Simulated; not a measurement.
# NaNO2, r2SCAN: a self-consistent calculation at fixed positions

Program: an electronic-structure code (development build), plane waves with its own PAW datasets. The cell matches entry 2101996 of the Crystallography Open Database, at 0.972 times its volume per atom.

## Input

Lengths are in Å, energies in eV and positions fractional. Keys for the starting density, mixing and convergence are left out.

```yaml
crystal:
  lattice:
    - [-1.73483903, 2.73465989, 2.66432322]
    - [1.73483903, -2.73465989, 2.66432322]
    - [1.73483903, 2.73465989, -2.66432322]
  atoms:
    - { symbol: Na, position: [0.58833, 0.0, 0.58833] }
    - { symbol: "N", position: [0.12277, 0.0, 0.12277] }
    - { symbol: O, position: [0.19646, 0.19646, 0.0] }
    - { symbol: O, position: [0.80354, 0.80354, 0.0] }
kpoints:
  mp_grid: { grid: [5, 6, 6], shift: [0.5, 0.5, 0.5] }
magnetization:
  spin_polarized: false
scf:
  occupations: { method: fermi_dirac }
  lower_state_search: "off"
hamiltonian:
  pseudopotentials: { kind: paw }
  xc: r2scan
basis:
  ecutwfc: 500
```

## Result

- Free energy: -3009.1096 eV per cell, -752.2774 eV per atom (its zero depends on the PAW datasets)
- Energy extrapolated to zero smearing: -3009.1096 eV per cell
- Valence electrons: 26
- k-points at the start of the run: 90
- Spin: not polarised

Electrons near each atom are the smooth valence density's integral over a sphere (radii in Å: Na 1.40, N 1.02, O 0.95). The spheres may overlap, only waves up to 11 Å⁻¹ are summed, and the values aren't ionic charges.

| Atom | Electrons |
|---|---|
| Na 1 | 8.34 |
| N 2 | 6.08 |
| O 3 | 6.02 |
| O 4 | 6.02 |

Long-wave Fourier components of the smooth valence density, as its integral over the cell times exp(-iG·r), in electrons:

| h k l | d, Å | Re | Im |
|---|---|---|---|
| 0 1 -1 | 3.817 | -0.41 | -1.24 |
| 1 0 0 | 3.817 | -0.41 | 1.24 |
| 1 -1 0 | 2.930 | 5.23 | 1.28 |
| 0 0 1 | 2.930 | 5.23 | 1.28 |
| 0 1 0 | 2.908 | 12.5 | 0.00 |
| 1 0 -1 | 2.908 | 12.5 | 0.00 |
| 1 -1 1 | 2.735 | 10.9 | -8.48 |
| 1 1 -1 | 2.664 | 2.69 | 0.00 |
| 1 -2 1 | 1.992 | 4.14 | -6.53 |
| 2 -1 0 | 1.992 | 4.14 | -6.53 |
| 1 0 1 | 1.992 | 4.14 | -6.53 |
| 0 1 -2 | 1.992 | 4.14 | 6.53 |
| 0 2 -1 | 1.971 | -7.87 | -1.38 |
| 1 1 0 | 1.971 | -7.87 | 1.38 |

This state isn't known to be the ground state.
